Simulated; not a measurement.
# Ta2O9CaBa3, PBE: a self-consistent calculation at fixed positions

Program: an electronic-structure code (development build), plane waves with its own PAW datasets. The cell is a known structure type with other elements put in, at an estimated volume. It was generated, and needn't be a real material.

## Input

Lengths are in Å, energies in eV and positions fractional. Keys for the starting density, mixing and convergence are left out.

```yaml
crystal:
  lattice:
    - [2.937073, 5.087159, 0.0]
    - [-2.937073, 5.087159, 0.0]
    - [0.0, 0.0, 7.374769]
  atoms:
    - { symbol: Ta, position: [0.3333, 0.3334, 0.1667] }
    - { symbol: Ta, position: [0.6667, 0.6666, 0.8333] }
    - { symbol: O, position: [0.1667, 0.6666, 0.3333] }
    - { symbol: O, position: [0.1667, 0.1667, 0.3333] }
    - { symbol: O, position: [0.6666, 0.1667, 0.3333] }
    - { symbol: O, position: [0.8333, 0.3334, 0.6667] }
    - { symbol: O, position: [0.3334, 0.8333, 0.6667] }
    - { symbol: O, position: [0.8333, 0.8333, 0.6667] }
    - { symbol: Ca, position: [0.0, 0.0, 0.5] }
    - { symbol: Ba, position: [0.0, 0.0, 0.0] }
    - { symbol: O, position: [0.5, 0.5, 0.0] }
    - { symbol: O, position: [0.0, 0.5, 0.0] }
    - { symbol: O, position: [0.5, 0.0, 0.0] }
    - { symbol: Ba, position: [0.3333, 0.3334, 0.6667] }
    - { symbol: Ba, position: [0.6667, 0.6666, 0.3333] }
kpoints:
  mp_grid: { grid: [4, 4, 3], shift: [0.0, 0.0, 0.0] }
magnetization:
  spin_polarized: false
scf:
  occupations: { method: fermi_dirac }
  lower_state_search: "off"
hamiltonian:
  pseudopotentials: { kind: paw }
  xc: pbe
basis:
  ecutwfc: 420
```

## Result

- Free energy: -44657.5062 eV per cell, -2977.1671 eV per atom (its zero depends on the PAW datasets)
- Energy extrapolated to zero smearing: -44657.5062 eV per cell
- Valence electrons: 120
- k-points at the start of the run: 17
- Spin: not polarised

Electrons near each atom are the smooth valence density's integral over a sphere (radii in Å: Ta 1.40, O 0.95, Ca 1.40, Ba 1.40). The spheres may overlap, only waves up to 11 Å⁻¹ are summed, and the values aren't ionic charges.

| Atom | Electrons |
|---|---|
| Ta 1 | 11.30 |
| Ta 2 | 11.30 |
| O 3 | 5.67 |
| O 4 | 5.67 |
| O 5 | 5.67 |
| O 6 | 5.67 |
| O 7 | 5.67 |
| O 8 | 5.67 |
| Ca 9 | 9.43 |
| Ba 10 | 7.37 |
| O 11 | 5.71 |
| O 12 | 5.71 |
| O 13 | 5.71 |
| Ba 14 | 7.37 |
| Ba 15 | 7.37 |

Long-wave Fourier components of the smooth valence density, as its integral over the cell times exp(-iG·r), in electrons:

| h k l | d, Å | Re | Im |
|---|---|---|---|
| 0 0 1 | 7.375 | 2.13 | 0.00 |
| 0 1 0 | 5.087 | -1.73 | 0.00 |
| 1 0 0 | 5.087 | -1.72 | 0.00 |
| 1 1 0 | 5.087 | -1.72 | 0.00 |
| 0 1 1 | 4.188 | -23.8 | 0.00 |
| 0 1 -1 | 4.188 | 1.49 | 0.00 |
| 1 0 1 | 4.188 | -23.8 | 0.00 |
| 1 0 -1 | 4.188 | 1.50 | 0.00 |
| 1 1 1 | 4.188 | 1.50 | 0.00 |
| 1 1 -1 | 4.188 | -23.8 | 0.00 |
| 0 0 2 | 3.687 | -1.47 | 0.00 |
| 0 1 2 | 2.986 | -0.53 | 0.00 |
| 0 1 -2 | 2.986 | 15.0 | 0.00 |
| 1 0 2 | 2.986 | -0.54 | 0.00 |

This state isn't known to be the ground state.
